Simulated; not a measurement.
# Tb2N2, PBEsol +U: a self-consistent calculation at fixed positions

Program: an electronic-structure code (development build), plane waves with its own PAW datasets. The cell is a known structure type with other elements put in, at an estimated volume. It was generated, and needn't be a real material.

## Input

Lengths are in Å, energies in eV and positions fractional. Keys for the starting density, mixing and convergence are left out.

```yaml
crystal:
  lattice:
    - [4.81544412, 2.40772206, 2.40772206]
    - [2.40772206, 4.81544412, 2.40772206]
    - [2.40772206, 2.40772206, 4.81544412]
  atoms:
    - { symbol: Tb, position: [0.0, 0.0, 0.0], spin: 6.0 }
    - { symbol: Tb, position: [0.5, 0.5, 0.5], spin: 6.0 }
    - { symbol: "N", position: [0.25, 0.25, 0.25] }
    - { symbol: "N", position: [0.75, 0.75, 0.75] }
kpoints:
  mp_grid: { grid: [6, 6, 6], shift: [0.0, 0.0, 0.0] }
magnetization:
  spin_polarized: true
scf:
  occupations: { method: fermi_dirac, width: 0.0324 }
hamiltonian:
  pseudopotentials: { kind: paw }
  xc: pbesol
  hubbard:
    projectors: all-electron-ortho-atomic
    sites: [{ species: Tb, l: f, u_eff: 3.47 }]
basis:
  ecutwfc: 420
```

## Result

- Free energy: -20437.5649 eV per cell, -5109.3912 eV per atom (its zero depends on the PAW datasets)
- Energy extrapolated to zero smearing: -20437.5644 eV per cell
- Valence electrons: 48
- k-points at the start of the run: 32
- Spin: collinear
- Total spin moment of the cell: about 12.0 μB

Electrons near each atom are the smooth valence density's integral over a sphere (radii in Å: Tb 1.40, N 1.02). The spheres may overlap, only waves up to 11 Å⁻¹ are summed, and the values aren't ionic charges. The spin moments are the program's own, from other spheres that don't overlap.

| Atom | Electrons | Spin moment, μB |
|---|---|---|
| Tb 1 | 16.98 | 5.92 |
| Tb 2 | 16.98 | 5.92 |
| N 3 | 4.86 | -0.09 |
| N 4 | 4.86 | -0.09 |

Long-wave Fourier components of the smooth valence density, as its integral over the cell times exp(-iG·r), in electrons:

| h k l | d, Å | Re | Im |
|---|---|---|---|
| 2 2 2 | 2.780 | 15.2 | 0.00 |
| 0 1 1 | 2.780 | 15.2 | 0.00 |
| 1 0 1 | 2.780 | 15.2 | 0.00 |
| 1 1 0 | 2.780 | 15.2 | 0.00 |
| 2 1 1 | 2.408 | 24.5 | 0.00 |
| 1 1 2 | 2.408 | 24.5 | 0.00 |
| 1 2 1 | 2.408 | 24.5 | 0.00 |
| 1 0 -1 | 1.702 | 14.6 | 0.00 |
| 3 3 2 | 1.702 | 14.6 | 0.00 |
| 0 1 -1 | 1.702 | 14.6 | 0.00 |
| 1 -1 0 | 1.702 | 14.6 | 0.00 |
| 2 3 3 | 1.702 | 14.6 | 0.00 |
| 3 2 3 | 1.702 | 14.6 | 0.00 |
| 3 2 1 | 1.452 | 6.79 | 0.00 |

This state isn't known to be the ground state. An open f shell has many self-consistent states, and a run often ends in a higher one.
